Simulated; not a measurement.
# HgGd, r2SCAN: a self-consistent calculation at fixed positions

Program: an electronic-structure code (development build), plane waves with its own PAW datasets. The cell is a known structure type with other elements put in, then strained and with its atoms displaced. It was generated, and needn't be a real material.

## Input

Lengths are in Å, energies in eV and positions fractional. Keys for the starting density, mixing and convergence are left out.

```yaml
crystal:
  lattice:
    - [3.643633, -0.105455, 0.076161]
    - [-0.105455, 3.669284, 0.104018]
    - [0.076161, 0.104018, 3.653185]
  atoms:
    - { symbol: Hg, position: [0.041469, 0.040335, 0.963771] }
    - { symbol: Gd, position: [0.477927, 0.51703, 0.480004] }
kpoints:
  mp_grid: { grid: [5, 5, 5], shift: [0.0, 0.5, 0.5] }
magnetization:
  spin_polarized: false
scf:
  occupations: { method: fermi_dirac }
  lower_state_search: standard
hamiltonian:
  pseudopotentials: { kind: paw }
  xc: r2scan
basis:
  ecutwfc: 500
```

## Result

- Free energy: -23167.1220 eV per cell, -11583.5610 eV per atom (its zero depends on the PAW datasets)
- Energy extrapolated to zero smearing: -23167.0602 eV per cell
- Valence electrons: 38
- k-points at the start of the run: 63
- Spin: not polarised

Electrons near each atom are the smooth valence density's integral over a sphere (radii in Å: Hg 1.40, Gd 1.40). The spheres may overlap, only waves up to 11 Å⁻¹ are summed, and the values aren't ionic charges.

| Atom | Electrons |
|---|---|
| Hg 1 | 18.79 |
| Gd 2 | 15.91 |

Long-wave Fourier components of the smooth valence density, as the integral over the cell of the density times exp(-iG·r), in electrons:

| h k l | d, Å | Re | Im |
|---|---|---|---|
| 0 1 0 | 3.660 | 1.86 | -2.34 |
| 0 0 1 | 3.646 | 1.98 | 1.74 |
| 1 0 0 | 3.636 | 1.89 | -5.42 |
| 0 1 1 | 2.662 | 20.6 | -0.12 |
| 1 -1 0 | 2.660 | 20.3 | 2.21 |
| 1 0 1 | 2.634 | 20.1 | 2.08 |
| 1 0 -1 | 2.520 | 18.2 | -4.83 |
| 0 1 -1 | 2.511 | 18.0 | -6.92 |
| 1 1 0 | 2.506 | 18.0 | -4.88 |
| 1 -1 -1 | 2.159 | 0.89 | -2.91 |
| 1 -1 1 | 2.139 | 1.36 | -0.83 |
| 1 1 1 | 2.137 | 0.80 | -3.57 |
| 1 1 -1 | 2.001 | -1.06 | -4.55 |
| 0 2 0 | 1.830 | 11.3 | -4.43 |

This state isn't known to be the ground state. Spin polarisation was switched off, and a magnetic state may lie much lower.
